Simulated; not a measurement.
# BeNa4As2, a composed functional: a self-consistent calculation at fixed positions

Program: an electronic-structure code (development build), plane waves with its own PAW datasets. The cell is a known structure type with other elements put in, at an estimated volume. It was generated, and needn't be a real material.

## Input

Lengths are in Å, energies in eV and positions fractional. Keys for the starting density, mixing and convergence are left out.

```yaml
crystal:
  lattice:
    - [2.530903, 4.383652, 0.0]
    - [-2.530903, 4.383652, 0.0]
    - [0.0, -2.922432, 7.663057]
  atoms:
    - { symbol: Be, position: [0.0, 0.0, 0.0] }
    - { symbol: Na, position: [0.37615, 0.37615, 0.12845] }
    - { symbol: Na, position: [0.62385, 0.62385, 0.87155] }
    - { symbol: As, position: [0.07985, 0.07985, 0.23955] }
    - { symbol: As, position: [0.92015, 0.92015, 0.76045] }
    - { symbol: Na, position: [0.20833, 0.20833, 0.62499] }
    - { symbol: Na, position: [0.79167, 0.79167, 0.37501] }
kpoints:
  mp_grid: { grid: [3, 3, 1], shift: [0, 0, 0] }
magnetization:
  spin_polarized: false
scf:
  occupations: { method: fermi_dirac, width: 0.1155 }
hamiltonian:
  pseudopotentials: { kind: paw }
  xc: { preset: r2scan0, exx: 0.256 }
basis:
  ecutwfc: 500
```

## Result

The hybrid ran on the mesh above. Its free energy and density were then corrected to a 4×4×3 mesh, by adding the change that an r2SCAN run showed between the two meshes.

- Free energy: -15777.1231 eV per cell, -2253.8747 eV per atom (its zero depends on the PAW datasets)
- Valence electrons: 68
- k-points at the start of the run: 4
- Spin: not polarised

Electrons near each atom are the smooth valence density's integral over a sphere (radii in Å: Be 1.31, Na 1.40, As 1.40). The spheres may overlap, only waves up to 11 Å⁻¹ are summed, and the values aren't ionic charges.

| Atom | Electrons |
|---|---|
| Be 1 | 3.03 |
| Na 2 | 8.25 |
| Na 3 | 8.25 |
| As 4 | 14.33 |
| As 5 | 14.33 |
| Na 6 | 8.24 |
| Na 7 | 8.24 |

Long-wave Fourier components of the smooth valence density, as its integral over the cell times exp(-iG·r), in electrons:

| h k l | d, Å | Re | Im |
|---|---|---|---|
| 0 0 1 | 7.663 | 3.23 | 0.00 |
| 0 1 0 | 4.306 | 16.0 | 0.00 |
| 1 1 -1 | 4.306 | 16.0 | 0.00 |
| 1 0 0 | 4.306 | 16.0 | 0.00 |
| 0 1 -1 | 4.096 | 1.48 | 0.00 |
| 1 1 0 | 4.096 | 1.48 | 0.00 |
| 1 0 -1 | 4.096 | 1.48 | 0.00 |
| 0 0 2 | 3.832 | -23.1 | 0.00 |
| 0 1 1 | 3.486 | -15.6 | 0.00 |
| 1 1 -2 | 3.486 | -15.6 | 0.00 |
| 1 0 1 | 3.486 | -15.6 | 0.00 |
| 0 1 -2 | 3.173 | 6.87 | 0.00 |
| 1 1 1 | 3.173 | 6.87 | 0.00 |
| 1 0 -2 | 3.173 | 6.87 | 0.00 |

This state isn't known to be the ground state.
